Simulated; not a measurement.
# ErO4Ge2Cl, a composed functional: a self-consistent calculation at fixed positions

Program: an electronic-structure code (development build), plane waves with its own PAW datasets. The cell is a known structure type with other elements put in, at an estimated volume. It was generated, and needn't be a real material.

## Input

Lengths are in Å, energies in eV and positions fractional. Keys for the starting density, mixing and convergence are left out.

```yaml
crystal:
  lattice:
    - [3.62726288, 0.0, 0.0]
    - [0.0, 3.62726288, 0.0]
    - [0.0, 0.0, 8.38237374]
  atoms:
    - { symbol: Er, position: [0.0, 0.0, 0.0] }
    - { symbol: O, position: [0.5, 0.0, 0.848] }
    - { symbol: O, position: [0.0, 0.5, 0.848] }
    - { symbol: O, position: [0.5, 0.0, 0.152] }
    - { symbol: O, position: [0.0, 0.5, 0.152] }
    - { symbol: Ge, position: [0.5, 0.5, 0.7196] }
    - { symbol: Ge, position: [0.5, 0.5, 0.2804] }
    - { symbol: Cl, position: [0.0, 0.0, 0.5] }
kpoints:
  mp_grid: { grid: [5, 5, 2], shift: [0.0, 0.0, 0.0] }
magnetization:
  spin_polarized: false
scf:
  occupations: { method: fermi_dirac }
  lower_state_search: "off"
hamiltonian:
  pseudopotentials: { kind: paw }
  xc: { exchange: { pbe: 0.34, rpbe: 0.66 }, correlation: pbe }
basis:
  ecutwfc: 420
```

## Result

- Free energy: -24049.4100 eV per cell, -3006.1762 eV per atom (its zero depends on the PAW datasets)
- Energy extrapolated to zero smearing: -24049.1732 eV per cell
- Valence electrons: 81
- k-points at the start of the run: 12
- Spin: not polarised

Electrons near each atom are the smooth valence density's integral over a sphere (radii in Å: Er 1.40, O 0.95, Ge 1.40, Cl 1.28). The spheres may overlap, only waves up to 11 Å⁻¹ are summed, and the values aren't ionic charges.

| Atom | Electrons |
|---|---|
| Er 1 | 20.41 |
| O 2 | 5.69 |
| O 3 | 5.69 |
| O 4 | 5.69 |
| O 5 | 5.69 |
| Ge 6 | 12.74 |
| Ge 7 | 12.74 |
| Cl 8 | 6.14 |

Long-wave Fourier components of the smooth valence density, as its integral over the cell times exp(-iG·r), in electrons:

| h k l | d, Å | Re | Im |
|---|---|---|---|
| 0 0 1 | 8.382 | 22.5 | 0.00 |
| 0 0 2 | 4.191 | -5.30 | 0.00 |
| 0 1 0 | 3.627 | -0.30 | 0.00 |
| 1 0 0 | 3.627 | -0.30 | 0.00 |
| 0 1 1 | 3.329 | 15.4 | 0.00 |
| 0 1 -1 | 3.329 | 15.4 | 0.00 |
| 1 0 1 | 3.329 | 15.4 | 0.00 |
| 1 0 -1 | 3.329 | 15.4 | 0.00 |
| 0 0 3 | 2.794 | 4.19 | 0.00 |
| 0 1 2 | 2.743 | 33.5 | 0.00 |
| 0 1 -2 | 2.743 | 33.5 | 0.00 |
| 1 0 2 | 2.743 | 33.5 | 0.00 |
| 1 0 -2 | 2.743 | 33.5 | 0.00 |
| 1 1 0 | 2.565 | 17.0 | 0.00 |

This state isn't known to be the ground state.
